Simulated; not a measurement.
# H8Pd2Mg4, r2SCAN: a self-consistent calculation at fixed positions

Program: an electronic-structure code (development build), plane waves with its own PAW datasets. The cell is a known structure type with other elements put in, then strained and with its atoms displaced. It was generated, and needn't be a real material.

## Input

Lengths are in Å, energies in eV and positions fractional. Keys for the starting density, mixing and convergence are left out.

```yaml
crystal:
  lattice:
    - [3.050409, 3.151232, -0.125521]
    - [3.115725, -3.217403, -0.018265]
    - [0.498992, 0.106469, -6.796917]
  atoms:
    - { symbol: H, position: [0.253301, 0.269322, 0.494462] }
    - { symbol: H, position: [0.709364, 0.720187, 0.475497] }
    - { symbol: Pd, position: [0.00287, 0.981752, 0.004215] }
    - { symbol: H, position: [0.259209, 0.24779, 0.886789] }
    - { symbol: H, position: [0.760848, 0.749735, 0.130085] }
    - { symbol: H, position: [0.405627, 0.393127, 0.284366] }
    - { symbol: H, position: [0.571849, 0.607222, 0.735058] }
    - { symbol: H, position: [0.212098, 0.756247, 0.993083] }
    - { symbol: H, position: [0.780308, 0.220912, 0.002171] }
    - { symbol: Pd, position: [0.518359, 0.483808, 0.494098] }
    - { symbol: Mg, position: [0.555792, 0.991162, 0.753107] }
    - { symbol: Mg, position: [0.982891, 0.421921, 0.253004] }
    - { symbol: Mg, position: [0.433253, 0.990374, 0.257854] }
    - { symbol: Mg, position: [0.021379, 0.581332, 0.742813] }
kpoints:
  mp_grid: { grid: [4, 4, 3], shift: [0.5, 0.5, 0.0] }
magnetization:
  spin_polarized: false
scf:
  occupations: { method: fermi_dirac }
  lower_state_search: "off"
hamiltonian:
  pseudopotentials: { kind: paw }
  xc: r2scan
basis:
  ecutwfc: 500
```

## Result

- Free energy: -21802.8907 eV per cell, -1557.3493 eV per atom (its zero depends on the PAW datasets)
- Energy extrapolated to zero smearing: -21802.8678 eV per cell
- Valence electrons: 84
- k-points at the start of the run: 24
- Spin: not polarised

Electrons near each atom are the smooth valence density's integral over a sphere (radii in Å: H 0.66, Pd 1.40, Mg 1.40). The spheres may overlap, only waves up to 11 Å⁻¹ are summed, and the values aren't ionic charges.

| Atom | Electrons |
|---|---|
| H 1 | 0.79 |
| H 2 | 0.98 |
| Pd 3 | 18.30 |
| H 4 | 0.68 |
| H 5 | 0.73 |
| H 6 | 0.76 |
| H 7 | 0.71 |
| H 8 | 0.90 |
| H 9 | 0.80 |
| Pd 10 | 18.30 |
| Mg 11 | 9.14 |
| Mg 12 | 9.16 |
| Mg 13 | 9.11 |
| Mg 14 | 9.05 |

Long-wave Fourier components of the smooth valence density, as its integral over the cell times exp(-iG·r), in electrons:

| h k l | d, Å | Re | Im |
|---|---|---|---|
| 0 0 1 | 6.780 | 0.14 | -1.24 |
| 0 1 0 | 4.472 | 0.69 | 1.29 |
| 1 0 0 | 4.367 | -0.07 | 0.59 |
| 1 0 1 | 3.836 | 24.1 | -1.78 |
| 0 1 1 | 3.816 | 20.5 | 3.16 |
| 0 1 -1 | 3.655 | 34.5 | 2.54 |
| 1 0 -1 | 3.526 | 29.8 | -1.28 |
| 0 0 2 | 3.390 | -2.82 | 1.43 |
| 1 -1 0 | 3.182 | -0.10 | -3.71 |
| 1 1 0 | 3.069 | -1.92 | 0.03 |
| 1 -1 1 | 2.919 | -1.21 | 0.24 |
| 1 1 1 | 2.904 | -10.2 | 0.92 |
| 1 -1 -1 | 2.844 | -0.47 | 1.77 |
| 1 0 2 | 2.806 | 1.47 | -1.32 |

This state isn't known to be the ground state.
